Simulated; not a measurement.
# P4Pt5, PBE: a self-consistent calculation at fixed positions

Program: an electronic-structure code (development build), plane waves with its own PAW datasets. The system is an isolated atom, molecule or cluster in a periodic box.

## Input

Lengths are in Å, energies in eV and positions fractional. Keys for the starting density, mixing and convergence are left out.

```yaml
crystal:
  lattice:
    - [14.614401, 0.0, 0.0]
    - [0.0, 14.614401, 0.0]
    - [0.0, 0.0, 14.614401]
  atoms:
    - { symbol: P, position: [0.5, 0.376283231, 0.404197826] }
    - { symbol: Pt, position: [0.376283231, 0.376283231, 0.5] }
    - { symbol: P, position: [0.5, 0.623716769, 0.404197826] }
    - { symbol: Pt, position: [0.5, 0.5, 0.5] }
    - { symbol: Pt, position: [0.376283231, 0.623716769, 0.5] }
    - { symbol: P, position: [0.376283231, 0.5, 0.595802174] }
    - { symbol: Pt, position: [0.623716769, 0.376283231, 0.5] }
    - { symbol: Pt, position: [0.623716769, 0.623716769, 0.5] }
    - { symbol: P, position: [0.623716769, 0.5, 0.595802174] }
kpoints:
  mp_grid: { grid: [1, 1, 1], shift: [0.0, 0.0, 0.0] }
magnetization:
  spin_polarized: false
scf:
  occupations: { method: fermi_dirac }
  lower_state_search: "off"
hamiltonian:
  pseudopotentials: { kind: paw }
  xc: pbe
basis:
  ecutwfc: 420
```

## Result

- Free energy: -65629.8311 eV per cell, -7292.2035 eV per atom (its zero depends on the PAW datasets)
- Energy extrapolated to zero smearing: -65629.5704 eV per cell
- Valence electrons: 110
- k-points at the start of the run: 1
- Spin: not polarised

Electrons near each atom are the smooth valence density's integral over a sphere (radii in Å: P 1.39, Pt 1.40). The spheres may overlap, only waves up to 11 Å⁻¹ are summed, and the values aren't ionic charges.

| Atom | Electrons |
|---|---|
| P 1 | 4.82 |
| Pt 2 | 17.05 |
| P 3 | 4.82 |
| Pt 4 | 17.71 |
| Pt 5 | 17.05 |
| P 6 | 4.82 |
| Pt 7 | 17.05 |
| Pt 8 | 17.05 |
| P 9 | 4.82 |

Long-wave Fourier components of the smooth valence density, as its integral over the cell times exp(-iG·r), in electrons:

| h k l | d, Å | Re | Im |
|---|---|---|---|
| 0 0 1 | 14.614 | -104 | 0.00 |
| 0 1 0 | 14.614 | -84.1 | 0.00 |
| 1 0 0 | 14.614 | -84.1 | 0.00 |
| 0 1 1 | 10.334 | 78.9 | -1.43 |
| 0 1 -1 | 10.334 | 78.9 | 1.43 |
| 1 0 1 | 10.334 | 78.9 | 1.43 |
| 1 0 -1 | 10.334 | 78.9 | -1.43 |
| 1 1 0 | 10.334 | 65.0 | 0.00 |
| 1 -1 0 | 10.334 | 65.0 | 0.00 |
| 1 1 1 | 8.438 | -61.1 | 0.00 |
| 1 1 -1 | 8.438 | -61.1 | 0.00 |
| 1 -1 1 | 8.438 | -61.1 | 0.00 |
| 1 -1 -1 | 8.438 | -61.1 | 0.00 |
| 0 0 2 | 7.307 | 87.7 | 0.00 |

This state isn't known to be the ground state.
